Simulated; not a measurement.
# Pb2Li2, a composed functional: a self-consistent calculation at fixed positions

Program: an electronic-structure code (development build), plane waves with its own PAW datasets. The cell is a known structure type with other elements put in, at an estimated volume. It was generated, and needn't be a real material.

## Input

Lengths are in Å, energies in eV and positions fractional. Keys for the starting density, mixing and convergence are left out.

```yaml
crystal:
  lattice:
    - [3.990998, 0.0, 0.0]
    - [0.0, 3.990998, 0.0]
    - [0.0, 0.0, 5.228381]
  atoms:
    - { symbol: Pb, position: [0.5, 0.0, 0.3] }
    - { symbol: Pb, position: [0.0, 0.5, 0.7] }
    - { symbol: Li, position: [0.0, 0.0, 0.0] }
    - { symbol: Li, position: [0.5, 0.5, 0.0] }
kpoints:
  mp_grid: { grid: [5, 5, 4], shift: [0.0, 0.0, 0.0] }
magnetization:
  spin_polarized: false
scf:
  occupations: { method: fermi_dirac }
  lower_state_search: "off"
hamiltonian:
  pseudopotentials: { kind: paw }
  xc: { exchange: r2scan, correlation: pbe }
basis:
  ecutwfc: 500
```

## Result

- Free energy: -24246.9225 eV per cell, -6061.7306 eV per atom (its zero depends on the PAW datasets)
- Energy extrapolated to zero smearing: -24246.8966 eV per cell
- Valence electrons: 34
- k-points at the start of the run: 18
- Spin: not polarised

Electrons near each atom are the smooth valence density's integral over a sphere (radii in Å: Pb 1.40, Li 1.40). The spheres may overlap, only waves up to 11 Å⁻¹ are summed, and the values aren't ionic charges.

| Atom | Electrons |
|---|---|
| Pb 1 | 12.09 |
| Pb 2 | 12.09 |
| Li 3 | 3.13 |
| Li 4 | 3.13 |

Long-wave Fourier components of the smooth valence density, as its integral over the cell times exp(-iG·r), in electrons:

| h k l | d, Å | Re | Im |
|---|---|---|---|
| 0 0 1 | 5.228 | -2.05 | 0.00 |
| 0 1 1 | 3.172 | 0.00 | -15.0 |
| 0 1 -1 | 3.172 | 0.00 | 15.0 |
| 1 0 1 | 3.172 | 0.00 | 15.0 |
| 1 0 -1 | 3.172 | 0.00 | -15.0 |
| 1 1 0 | 2.822 | -10.5 | 0.00 |
| 1 -1 0 | 2.822 | -10.5 | 0.00 |
| 0 0 2 | 2.614 | -6.93 | 0.00 |
| 1 1 1 | 2.483 | 6.90 | 0.00 |
| 1 1 -1 | 2.483 | 6.90 | 0.00 |
| 1 -1 1 | 2.483 | 6.90 | 0.00 |
| 1 -1 -1 | 2.483 | 6.90 | 0.00 |
| 0 1 2 | 2.187 | 0.00 | 5.68 |
| 0 1 -2 | 2.187 | 0.00 | -5.68 |

This state isn't known to be the ground state.
